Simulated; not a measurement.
# Pd2C4, PBEsol: a self-consistent calculation at fixed positions

Program: an electronic-structure code (development build), plane waves with its own PAW datasets. The cell is a known structure type with other elements put in, at an estimated volume. It was generated, and needn't be a real material.

## Input

Lengths are in Å, energies in eV and positions fractional. Keys for the starting density, mixing and convergence are left out.

```yaml
crystal:
  lattice:
    - [1.43816581, 2.49097472, 0.0]
    - [-2.87633161, 4.98194943, 0.0]
    - [0.0, 0.0, 3.65282958]
  atoms:
    - { symbol: Pd, position: [0.0, 0.0, 0.0], spin: 1, spin_axis: [-0.20389, 0.64844, 0.73346] }
    - { symbol: Pd, position: [0.0, 0.5, 0.0], spin: 1, spin_axis: [0.09686, -0.28959, 0.95224] }
    - { symbol: C, position: [0.33333, 0.16667, 0.25] }
    - { symbol: C, position: [0.33333, 0.66667, 0.25] }
    - { symbol: C, position: [0.66667, 0.33333, 0.75] }
    - { symbol: C, position: [0.66667, 0.83333, 0.75] }
kpoints:
  mp_grid: { grid: [7, 4, 5], shift: [0.5, 0.0, 0.0] }
magnetization:
  noncollinear: true
  spin_orbit: false
scf:
  occupations: { method: fermi_dirac }
hamiltonian:
  pseudopotentials: { kind: paw }
  xc: pbesol
basis:
  ecutwfc: 420
```

## Result

- Free energy: -14781.2074 eV per cell, -2463.5346 eV per atom (its zero depends on the PAW datasets)
- Energy extrapolated to zero smearing: -14781.1529 eV per cell
- Valence electrons: 52
- k-points at the start of the run: 71
- Spin: spinor wavefunctions, with every site's spin moment under 0.01 μB

Electrons near each atom are the smooth valence density's integral over a sphere (radii in Å: Pd 1.40, C 1.06). The spheres may overlap, only waves up to 11 Å⁻¹ are summed, and the values aren't ionic charges.

| Atom | Electrons |
|---|---|
| Pd 1 | 19.20 |
| Pd 2 | 19.20 |
| C 3 | 4.00 |
| C 4 | 4.00 |
| C 5 | 4.00 |
| C 6 | 4.00 |

Long-wave Fourier components of the smooth valence density, as its integral over the cell times exp(-iG·r), in electrons:

| h k l | d, Å | Re | Im |
|---|---|---|---|
| 0 0 1 | 3.653 | 26.1 | 0.00 |
| 0 2 0 | 2.491 | 15.9 | 0.00 |
| 1 0 0 | 2.491 | 15.9 | 0.00 |
| 1 2 0 | 2.491 | 15.9 | 0.00 |
| 0 2 1 | 2.058 | 10.9 | 0.00 |
| 0 2 -1 | 2.058 | 19.5 | 0.00 |
| 1 0 1 | 2.058 | 10.9 | 0.00 |
| 1 0 -1 | 2.058 | 19.5 | 0.00 |
| 1 2 1 | 2.058 | 19.5 | 0.00 |
| 1 2 -1 | 2.058 | 11.0 | 0.00 |
| 0 0 2 | 1.826 | 8.79 | 0.00 |
| 0 2 2 | 1.473 | 8.70 | 0.00 |
| 0 2 -2 | 1.473 | 9.09 | 0.00 |
| 1 0 2 | 1.473 | 8.71 | 0.00 |

This state isn't known to be the ground state.
